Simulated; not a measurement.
# Mn2, PBE: a self-consistent calculation at fixed positions

Program: an electronic-structure code (development build), plane waves with its own PAW datasets. The cell is a known structure type with other elements put in, at an estimated volume. It was generated, and needn't be a real material.

## Input

Lengths are in Å, energies in eV and positions fractional. Keys for the starting density, mixing and convergence are left out.

```yaml
crystal:
  lattice:
    - [3.88760503, 1.98081824, 1.81057457]
    - [1.90831218, 3.87887201, 1.8282913]
    - [1.89380834, 2.02774864, 3.74343934]
  atoms:
    - { symbol: Mn, position: [0.027879358, 0.023947633, 0.950037922], spin: 4.43, spin_axis: [0.0, 0.0, 1.0] }
    - { symbol: Mn, position: [0.4921028, 0.509627465, 0.5013158], spin: 4.43, spin_axis: [0.56721, 0.0, -0.82357] }
kpoints:
  mp_grid: { grid: [7, 8, 8], shift: [0.0, 0.5, 0.0] }
magnetization:
  noncollinear: true
  spin_orbit: false
scf:
  occupations: { method: fermi_dirac }
hamiltonian:
  pseudopotentials: { kind: paw }
  xc: pbe
basis:
  ecutwfc: 420
```

## Result

The moments were held by a constraint that the input above leaves out: spin_locking {"lock_directions": true}.

- Free energy: -7796.9612 eV per cell, -3898.4806 eV per atom (its zero depends on the PAW datasets)
- Energy extrapolated to zero smearing: -7796.9069 eV per cell
- Valence electrons: 30
- k-points at the start of the run: 224
- Spin: spinor wavefunctions
- Total spin moment of the cell: about (1.6, 0.0, 0.5) μB

Electrons near each atom are the smooth valence density's integral over a sphere (radii in Å: Mn 1.40). The spheres may overlap, only waves up to 11 Å⁻¹ are summed, and the values aren't ionic charges. The spin moments are the program's own, under a smooth weight round each atom that overlaps its neighbours', so an atom can show some of a neighbour's spin and they needn't add up to the total.

| Atom | Electrons | Spin moment (x, y, z), μB |
|---|---|---|
| Mn 1 | 14.43 | 0.01, 0.00, 2.68 |
| Mn 2 | 14.43 | 1.53, 0.00, -2.20 |

Long-wave Fourier components of the smooth valence density, as its integral over the cell times exp(-iG·r), in electrons:

| h k l | d, Å | Re | Im |
|---|---|---|---|
| 1 1 1 | 4.419 | 0.00 | 0.09 |
| 1 0 0 | 2.383 | -0.12 | -1.97 |
| 0 0 1 | 2.303 | -0.42 | 2.71 |
| 0 1 0 | 2.287 | -0.08 | -0.76 |
| 0 1 1 | 2.262 | 16.6 | 0.79 |
| 1 1 0 | 2.227 | 16.1 | -2.73 |
| 2 2 2 | 2.210 | 16.4 | -0.51 |
| 1 0 1 | 2.183 | 16.1 | 1.46 |
| 2 1 1 | 1.964 | 14.5 | -1.14 |
| 1 2 1 | 1.907 | 14.1 | -1.71 |
| 1 1 2 | 1.897 | 13.8 | 1.91 |
| 2 2 1 | 1.775 | -0.36 | -1.96 |
| 1 2 2 | 1.775 | -0.05 | 1.56 |
| 2 1 2 | 1.738 | -0.05 | 0.67 |
